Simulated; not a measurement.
# Te2Rb3S6, r2SCAN: a self-consistent calculation at fixed positions

Program: an electronic-structure code (development build), plane waves with its own PAW datasets. The cell is a crystal's, with a point defect. It was generated, and needn't be a real material.

## Input

Lengths are in Å, energies in eV and positions fractional. Keys for the starting density, mixing and convergence are left out.

```yaml
crystal:
  lattice:
    - [-0.074542, 6.612442, 0.07164]
    - [6.080784, -3.37087, -0.081204]
    - [0.060485, -0.082806, -7.911333]
  atoms:
    - { symbol: Te, position: [0.353353, 0.675543, 0.641017] }
    - { symbol: Te, position: [0.657197, 0.323334, 0.350644] }
    - { symbol: Rb, position: [0.36257, 0.672725, 0.128808] }
    - { symbol: S, position: [0.767907, 0.531354, 0.52266] }
    - { symbol: S, position: [0.241248, 0.466127, 0.451258] }
    - { symbol: Rb, position: [0.981434, 0.991927, 0.509921] }
    - { symbol: Rb, position: [0.981651, 0.97427, 0.003446] }
    - { symbol: S, position: [0.175105, 0.798359, 0.769862] }
    - { symbol: S, position: [0.364922, 0.180881, 0.220681] }
    - { symbol: S, position: [0.798947, 0.180174, 0.207454] }
    - { symbol: S, position: [0.639346, 0.819202, 0.784082] }
kpoints:
  mp_grid: { grid: [3, 3, 3], shift: [0.5, 0.0, 0.5] }
magnetization:
  spin_polarized: false
scf:
  occupations: { method: fermi_dirac, width: 0.0109 }
  lower_state_search: "off"
hamiltonian:
  pseudopotentials: { kind: paw }
  xc: r2scan
basis:
  ecutwfc: 500
```

## Result

- Free energy: -29247.3537 eV per cell, -2658.8503 eV per atom (its zero depends on the PAW datasets)
- Energy extrapolated to zero smearing: -29247.3511 eV per cell
- Valence electrons: 95
- k-points at the start of the run: 14
- Spin: not polarised

Electrons near each atom are the smooth valence density's integral over a sphere (radii in Å: Te 1.40, Rb 1.40, S 1.32). The spheres may overlap, only waves up to 11 Å⁻¹ are summed, and the values aren't ionic charges.

| Atom | Electrons |
|---|---|
| Te 1 | 15.36 |
| Te 2 | 15.63 |
| Rb 3 | 7.51 |
| S 4 | 6.09 |
| S 5 | 5.85 |
| Rb 6 | 7.59 |
| Rb 7 | 7.61 |
| S 8 | 5.72 |
| S 9 | 5.92 |
| S 10 | 5.75 |
| S 11 | 5.90 |

Long-wave Fourier components of the smooth valence density, as its integral over the cell times exp(-iG·r), in electrons:

| h k l | d, Å | Re | Im |
|---|---|---|---|
| 0 0 1 | 7.909 | -18.6 | -6.43 |
| 0 1 0 | 6.042 | -3.13 | 7.86 |
| 1 -1 0 | 5.853 | -3.23 | 6.92 |
| 1 0 0 | 5.747 | -8.06 | -2.81 |
| 0 1 1 | 4.836 | -15.7 | 6.40 |
| 0 1 -1 | 4.767 | 44.5 | 1.04 |
| 1 -1 -1 | 4.764 | 16.8 | 0.64 |
| 1 0 -1 | 4.674 | -7.17 | -6.15 |
| 1 -1 1 | 4.648 | -8.99 | 5.82 |
| 1 0 1 | 4.625 | 16.2 | 1.13 |
| 0 0 2 | 3.955 | -2.13 | -6.27 |
| 1 -2 0 | 3.473 | 34.0 | -1.96 |
| 1 1 0 | 3.407 | 32.7 | 1.52 |
| 0 1 2 | 3.332 | 19.2 | 1.64 |

This state isn't known to be the ground state.
